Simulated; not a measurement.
# H2Mo6Al6, PBE: a self-consistent calculation at fixed positions

Program: an electronic-structure code (development build), plane waves with its own PAW datasets. The cell is a known structure type with other elements put in, at an estimated volume. It was generated, and needn't be a real material.

## Input

Lengths are in Å, energies in eV and positions fractional. Keys for the starting density, mixing and convergence are left out.

```yaml
crystal:
  lattice:
    - [5.654961, 0.0, 0.0]
    - [-0.436796, 5.638065, 0.0]
    - [-0.436796, -0.471945, 5.618281]
  atoms:
    - { symbol: H, position: [0.18894, 0.18894, 0.18894] }
    - { symbol: H, position: [0.81106, 0.81106, 0.81106] }
    - { symbol: Mo, position: [0.22024, 0.40792, 0.54803] }
    - { symbol: Mo, position: [0.54803, 0.22024, 0.40792] }
    - { symbol: Mo, position: [0.40792, 0.54803, 0.22024] }
    - { symbol: Mo, position: [0.77976, 0.59208, 0.45197] }
    - { symbol: Mo, position: [0.45197, 0.77976, 0.59208] }
    - { symbol: Mo, position: [0.59208, 0.45197, 0.77976] }
    - { symbol: Al, position: [0.37551, 0.13347, 0.7199] }
    - { symbol: Al, position: [0.7199, 0.37551, 0.13347] }
    - { symbol: Al, position: [0.13347, 0.7199, 0.37551] }
    - { symbol: Al, position: [0.62449, 0.86653, 0.2801] }
    - { symbol: Al, position: [0.2801, 0.62449, 0.86653] }
    - { symbol: Al, position: [0.86653, 0.2801, 0.62449] }
kpoints:
  mp_grid: { grid: [3, 3, 3], shift: [0.0, 0.0, 0.0] }
magnetization:
  spin_polarized: false
scf:
  occupations: { method: gaussian, width: 0.0222 }
  lower_state_search: "off"
hamiltonian:
  pseudopotentials: { kind: paw }
  xc: pbe
basis:
  ecutwfc: 420
```

## Result

- Free energy: -32946.0632 eV per cell, -2353.2902 eV per atom (its zero depends on the PAW datasets)
- Energy extrapolated to zero smearing: -32946.0628 eV per cell
- Valence electrons: 104
- k-points at the start of the run: 6
- Spin: not polarised

Electrons near each atom are the smooth valence density's integral over a sphere (radii in Å: H 0.66, Mo 1.40, Al 1.40). The spheres may overlap, only waves up to 11 Å⁻¹ are summed, and the values aren't ionic charges.

| Atom | Electrons |
|---|---|
| H 1 | 0.54 |
| H 2 | 0.54 |
| Mo 3 | 14.57 |
| Mo 4 | 14.57 |
| Mo 5 | 14.57 |
| Mo 6 | 14.57 |
| Mo 7 | 14.57 |
| Mo 8 | 14.57 |
| Al 9 | 4.13 |
| Al 10 | 4.13 |
| Al 11 | 4.13 |
| Al 12 | 4.13 |
| Al 13 | 4.13 |
| Al 14 | 4.13 |

Long-wave Fourier components of the smooth valence density, as its integral over the cell times exp(-iG·r), in electrons:

| h k l | d, Å | Re | Im |
|---|---|---|---|
| 0 0 1 | 5.618 | -38.0 | 0.00 |
| 0 1 0 | 5.618 | -38.0 | 0.00 |
| 1 0 0 | 5.618 | -38.0 | 0.00 |
| 0 1 -1 | 4.150 | 9.03 | 0.00 |
| 1 0 -1 | 4.150 | 9.03 | 0.00 |
| 1 -1 0 | 4.150 | 9.03 | 0.00 |
| 0 1 1 | 3.816 | 7.54 | 0.00 |
| 1 0 1 | 3.816 | 7.54 | 0.00 |
| 1 1 0 | 3.816 | 7.54 | 0.00 |
| 1 -1 1 | 3.338 | 3.69 | 0.00 |
| 1 -1 -1 | 3.338 | 3.69 | 0.00 |
| 1 1 -1 | 3.338 | 3.69 | 0.00 |
| 1 1 1 | 3.002 | 20.2 | 0.00 |
| 0 0 2 | 2.809 | 2.67 | 0.00 |

This state isn't known to be the ground state.
